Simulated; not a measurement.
# Au3K2, PBE: a self-consistent calculation at fixed positions

Program: an electronic-structure code (development build), plane waves with its own PAW datasets. The cell is strained, with displaced atoms. It was generated, and needn't be a real material.

## Input

Lengths are in Å, energies in eV and positions fractional. Keys for the starting density, mixing and convergence are left out.

```yaml
crystal:
  lattice:
    - [0.041493, 5.699729, -0.059075]
    - [5.022205, 0.036476, 0.039918]
    - [2.490891, 2.921389, -5.200269]
  atoms:
    - { symbol: Au, position: [0.99969, 0.984866, 0.996891] }
    - { symbol: Au, position: [0.245016, 0.488216, 0.007109] }
    - { symbol: Au, position: [0.738468, 0.518388, 0.996408] }
    - { symbol: K, position: [0.7085, 0.21311, 0.576684] }
    - { symbol: K, position: [0.315153, 0.845895, 0.380287] }
kpoints:
  mp_grid: { grid: [4, 4, 4], shift: [0.5, 0.5, 0.5] }
magnetization:
  spin_polarized: false
scf:
  occupations: { method: fermi_dirac }
  lower_state_search: "off"
hamiltonian:
  pseudopotentials: { kind: paw }
  xc: pbe
basis:
  ecutwfc: 420
```

## Result

- Free energy: -42525.1393 eV per cell, -8505.0279 eV per atom (its zero depends on the PAW datasets)
- Energy extrapolated to zero smearing: -42525.1140 eV per cell
- Valence electrons: 75
- k-points at the start of the run: 32
- Spin: not polarised

Electrons near each atom are the smooth valence density's integral over a sphere (radii in Å: Au 1.40, K 1.40). The spheres may overlap, only waves up to 11 Å⁻¹ are summed, and the values aren't ionic charges.

| Atom | Electrons |
|---|---|
| Au 1 | 17.75 |
| Au 2 | 17.76 |
| Au 3 | 17.76 |
| K 4 | 7.84 |
| K 5 | 7.84 |

Long-wave Fourier components of the smooth valence density, as its integral over the cell times exp(-iG·r), in electrons:

| h k l | d, Å | Re | Im |
|---|---|---|---|
| 0 0 1 | 5.189 | 36.9 | -1.61 |
| 1 0 1 | 5.039 | 10.2 | 0.04 |
| 1 0 0 | 4.952 | 10.6 | 0.33 |
| 0 1 0 | 4.549 | -9.89 | 1.07 |
| 0 1 1 | 4.492 | -12.6 | 2.57 |
| 1 1 1 | 3.795 | 0.89 | 3.08 |
| 1 -1 0 | 3.740 | 5.15 | -2.37 |
| 1 -1 1 | 3.072 | 23.2 | 1.25 |
| 1 1 2 | 3.066 | 20.8 | 1.71 |
| 1 1 0 | 3.061 | 17.4 | -0.82 |
| 1 -1 -1 | 2.998 | 22.2 | -1.36 |
| 1 0 2 | 2.985 | 17.2 | 1.94 |
| 1 0 -1 | 2.930 | 19.6 | -1.84 |
| 0 1 -1 | 2.870 | -18.9 | 3.67 |

This state isn't known to be the ground state.
